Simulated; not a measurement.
# O7B2Hg4, a composed functional: a self-consistent calculation at fixed positions

Program: an electronic-structure code (development build), plane waves with its own PAW datasets. The cell is a crystal's, with a point defect. It was generated, and needn't be a real material.

## Input

Lengths are in Å, energies in eV and positions fractional. Keys for the starting density, mixing and convergence are left out.

```yaml
crystal:
  lattice:
    - [-3.121807, 5.157242, -0.053558]
    - [3.205511, -0.005891, 5.499014]
    - [3.265213, 5.246607, -0.039758]
  atoms:
    - { symbol: O, position: [0.276374, 0.046936, 0.207409] }
    - { symbol: O, position: [0.822081, 0.087364, 0.217916] }
    - { symbol: O, position: [0.249869, 0.413208, 0.763783] }
    - { symbol: O, position: [0.704126, 0.924452, 0.804696] }
    - { symbol: O, position: [0.220097, 0.916445, 0.74614] }
    - { symbol: O, position: [0.704729, 0.553726, 0.231186] }
    - { symbol: O, position: [0.826904, 0.544031, 0.749599] }
    - { symbol: B, position: [0.117207, 0.245264, 0.15258] }
    - { symbol: B, position: [0.920694, 0.763491, 0.872122] }
    - { symbol: Hg, position: [0.450919, 0.233933, 0.43288] }
    - { symbol: Hg, position: [0.775175, 0.233456, 0.814429] }
    - { symbol: Hg, position: [0.52368, 0.71466, 0.58057] }
    - { symbol: Hg, position: [0.227601, 0.771758, 0.173244] }
kpoints:
  mp_grid: { grid: [4, 4, 4], shift: [0.5, 0.5, 0.0] }
magnetization:
  spin_polarized: false
scf:
  occupations: { method: fermi_dirac }
  lower_state_search: "off"
hamiltonian:
  pseudopotentials: { kind: paw }
  xc: { exchange: b88, correlation: pbe }
basis:
  ecutwfc: 420
```

## Result

- Free energy: -59697.6243 eV per cell, -4592.1249 eV per atom (its zero depends on the PAW datasets)
- Energy extrapolated to zero smearing: -59697.5639 eV per cell
- Valence electrons: 128
- k-points at the start of the run: 32
- Spin: not polarised

Electrons near each atom are the smooth valence density's integral over a sphere (radii in Å: O 0.95, B 1.15, Hg 1.40). The spheres may overlap, only waves up to 11 Å⁻¹ are summed, and the values aren't ionic charges.

| Atom | Electrons |
|---|---|
| O 1 | 5.75 |
| O 2 | 5.59 |
| O 3 | 5.68 |
| O 4 | 5.60 |
| O 5 | 5.80 |
| O 6 | 5.70 |
| O 7 | 5.69 |
| B 8 | 2.50 |
| B 9 | 2.89 |
| Hg 10 | 19.10 |
| Hg 11 | 19.16 |
| Hg 12 | 18.96 |
| Hg 13 | 18.90 |

Long-wave Fourier components of the smooth valence density, as its integral over the cell times exp(-iG·r), in electrons:

| h k l | d, Å | Re | Im |
|---|---|---|---|
| 0 1 0 | 5.491 | 6.66 | 0.88 |
| 1 0 1 | 5.200 | 3.68 | 3.80 |
| 0 0 1 | 4.936 | -7.43 | 7.05 |
| 0 1 1 | 4.914 | 12.0 | -5.93 |
| 1 -1 0 | 4.854 | -15.5 | -6.07 |
| 1 0 0 | 4.803 | -21.6 | 1.09 |
| 1 -1 1 | 3.811 | -38.1 | 0.16 |
| 1 1 1 | 3.742 | 19.0 | -3.05 |
| 1 -1 -1 | 3.193 | 3.40 | 3.36 |
| 0 1 -1 | 3.057 | 0.43 | 7.75 |
| 1 -2 0 | 3.045 | 2.26 | -0.70 |
| 0 2 1 | 3.041 | 0.88 | 7.97 |
| 1 1 0 | 3.007 | 15.7 | -7.16 |
| 1 0 2 | 2.979 | -36.3 | -4.50 |

This state isn't known to be the ground state.
